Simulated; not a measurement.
# P2Co2Nb8, r2SCAN: a self-consistent calculation at fixed positions

Program: an electronic-structure code (development build), plane waves with its own PAW datasets. The cell is strained, with displaced atoms. It was generated, and needn't be a real material.

## Input

Lengths are in Å, energies in eV and positions fractional. Keys for the starting density, mixing and convergence are left out.

```yaml
crystal:
  lattice:
    - [6.126484, 0.026434, 0.090195]
    - [0.026434, 5.95575, -0.046937]
    - [0.073654, -0.038329, 5.156917]
  atoms:
    - { symbol: P, position: [0.473431, 0.508851, 0.240917] }
    - { symbol: P, position: [0.486447, 0.500425, 0.770484] }
    - { symbol: Co, position: [0.018922, 0.980953, 0.27095] }
    - { symbol: Co, position: [0.009549, 0.992082, 0.734435] }
    - { symbol: Nb, position: [0.160481, 0.652044, 0.003911] }
    - { symbol: Nb, position: [0.327956, 0.169393, 0.014935] }
    - { symbol: Nb, position: [0.828143, 0.332567, 0.993237] }
    - { symbol: Nb, position: [0.658373, 0.830653, 0.022457] }
    - { symbol: Nb, position: [0.151621, 0.337194, 0.468635] }
    - { symbol: Nb, position: [0.317208, 0.78911, 0.492272] }
    - { symbol: Nb, position: [0.815623, 0.660235, 0.481827] }
    - { symbol: Nb, position: [0.644662, 0.168247, 0.507101] }
kpoints:
  mp_grid: { grid: [3, 3, 4], shift: [0.5, 0.0, 0.5] }
magnetization:
  spin_polarized: false
scf:
  occupations: { method: fermi_dirac }
  lower_state_search: "off"
hamiltonian:
  pseudopotentials: { kind: paw }
  xc: r2scan
basis:
  ecutwfc: 500
```

## Result

- Free energy: -48294.0516 eV per cell, -4024.5043 eV per atom (its zero depends on the PAW datasets)
- Energy extrapolated to zero smearing: -48293.8566 eV per cell
- Valence electrons: 148
- k-points at the start of the run: 18
- Spin: not polarised

Electrons near each atom are the smooth valence density's integral over a sphere (radii in Å: P 1.39, Co 1.39, Nb 1.40). The spheres may overlap, only waves up to 11 Å⁻¹ are summed, and the values aren't ionic charges.

| Atom | Electrons |
|---|---|
| P 1 | 5.59 |
| P 2 | 5.32 |
| Co 3 | 17.32 |
| Co 4 | 17.11 |
| Nb 5 | 11.63 |
| Nb 6 | 11.52 |
| Nb 7 | 11.36 |
| Nb 8 | 11.42 |
| Nb 9 | 11.53 |
| Nb 10 | 11.73 |
| Nb 11 | 11.47 |
| Nb 12 | 11.30 |

Long-wave Fourier components of the smooth valence density, as its integral over the cell times exp(-iG·r), in electrons:

| h k l | d, Å | Re | Im |
|---|---|---|---|
| 1 0 0 | 6.124 | 23.0 | -4.15 |
| 0 1 0 | 5.955 | 18.9 | 3.32 |
| 0 0 1 | 5.155 | -2.70 | -5.44 |
| 1 1 0 | 4.289 | 17.6 | 1.14 |
| 1 -1 0 | 4.250 | 16.0 | -2.32 |
| 1 0 1 | 4.002 | -5.79 | 0.02 |
| 0 1 -1 | 3.928 | -4.14 | -2.32 |
| 1 0 -1 | 3.888 | -0.82 | 0.46 |
| 0 1 1 | 3.868 | 0.10 | -1.05 |
| 1 -1 1 | 3.331 | -2.50 | -1.45 |
| 1 1 1 | 3.312 | -4.99 | 3.55 |
| 1 1 -1 | 3.282 | -4.56 | -4.65 |
| 1 -1 -1 | 3.230 | -2.04 | 1.91 |
| 2 0 0 | 3.062 | 1.68 | -7.65 |

This state isn't known to be the ground state.
